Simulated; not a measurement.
# Ga4H4Sn4Ba4, r2SCAN: a self-consistent calculation at fixed positions

Program: an electronic-structure code (development build), plane waves with its own PAW datasets. The cell is a slab in vacuum. It was generated, and needn't be a real material.

## Input

Lengths are in Å, energies in eV and positions fractional. Keys for the starting density, mixing and convergence are left out.

```yaml
crystal:
  lattice:
    - [5.444863, 0.0, 0.0]
    - [-0.005843, -4.652258, 0.0]
    - [0.0, 0.0, 31.84746448]
  atoms:
    - { symbol: Ga, position: [0.585543, 0.909396, 0.34689391] }
    - { symbol: Ga, position: [0.550321, 0.395332, 0.47484753] }
    - { symbol: Ga, position: [0.536489, 0.933292, 0.60740538] }
    - { symbol: Ga, position: [0.580545, 0.39412, 0.73157075] }
    - { symbol: H, position: [0.904562, 0.908282, 0.34445685] }
    - { symbol: H, position: [0.925144, 0.429349, 0.47540909] }
    - { symbol: H, position: [0.889607, 0.920651, 0.60376979] }
    - { symbol: H, position: [0.875174, 0.431315, 0.73310277] }
    - { symbol: Sn, position: [0.463634, 0.386609, 0.3082663] }
    - { symbol: Sn, position: [0.442143, 0.939902, 0.43406455] }
    - { symbol: Sn, position: [0.44722, 0.454104, 0.56133576] }
    - { symbol: Sn, position: [0.47696, 0.919907, 0.68361382] }
    - { symbol: Ba, position: [0.989356, 0.952525, 0.26689723] }
    - { symbol: Ba, position: [0.020823, 0.376766, 0.38562238] }
    - { symbol: Ba, position: [0.992014, 0.931523, 0.51919704] }
    - { symbol: Ba, position: [0.971437, 0.407546, 0.64570951] }
kpoints:
  mp_grid: { grid: [4, 4, 1], shift: [0.5, 0.0, 0.0] }
magnetization:
  spin_polarized: false
scf:
  occupations: { method: gaussian, width: 0.0248 }
  lower_state_search: "off"
hamiltonian:
  pseudopotentials: { kind: paw }
  xc: r2scan
efield:
  axis: 3
  dipole_correction: true
basis:
  ecutwfc: 500
```

## Result

- Free energy: -63242.3360 eV per cell, -3952.6460 eV per atom (its zero depends on the PAW datasets)
- Energy extrapolated to zero smearing: -63242.3339 eV per cell
- Valence electrons: 152
- k-points at the start of the run: 8
- Spin: not polarised

Electrons near each atom are the smooth valence density's integral over a sphere (radii in Å: Ga 1.40, H 0.66, Sn 1.40, Ba 1.40). The spheres may overlap, only waves up to 11 Å⁻¹ are summed, and the values aren't ionic charges.

| Atom | Electrons |
|---|---|
| Ga 1 | 12.05 |
| Ga 2 | 11.93 |
| Ga 3 | 12.06 |
| Ga 4 | 11.89 |
| H 5 | 0.68 |
| H 6 | 0.61 |
| H 7 | 0.63 |
| H 8 | 0.65 |
| Sn 9 | 12.32 |
| Sn 10 | 12.32 |
| Sn 11 | 12.28 |
| Sn 12 | 12.33 |
| Ba 13 | 7.32 |
| Ba 14 | 7.35 |
| Ba 15 | 7.33 |
| Ba 16 | 7.33 |

Long-wave Fourier components of the smooth valence density, as the integral over the cell of the density times exp(-iG·r), in electrons:

| h k l | d, Å | Re | Im |
|---|---|---|---|
| 0 0 1 | 31.848 | -94.9 | 0.97 |
| 0 0 2 | 15.924 | -3.58 | 0.24 |
| 0 0 3 | 10.616 | 34.1 | -0.95 |
| 0 0 4 | 7.962 | -0.29 | -1.83 |
| 0 0 5 | 6.370 | -19.6 | 2.94 |
| 1 0 0 | 5.445 | -56.5 | 8.45 |
| 1 0 1 | 5.367 | 31.8 | -13.3 |
| 1 0 -1 | 5.367 | 40.8 | 8.77 |
| 0 0 6 | 5.308 | 1.51 | 5.15 |
| 1 0 2 | 5.152 | 0.91 | -5.18 |
| 1 0 -2 | 5.152 | 0.41 | -7.85 |
| 1 0 3 | 4.845 | -10.0 | 15.2 |
| 1 0 -3 | 4.845 | -19.3 | -4.60 |
| 0 1 0 | 4.652 | 4.59 | -7.17 |

This state isn't known to be the ground state.
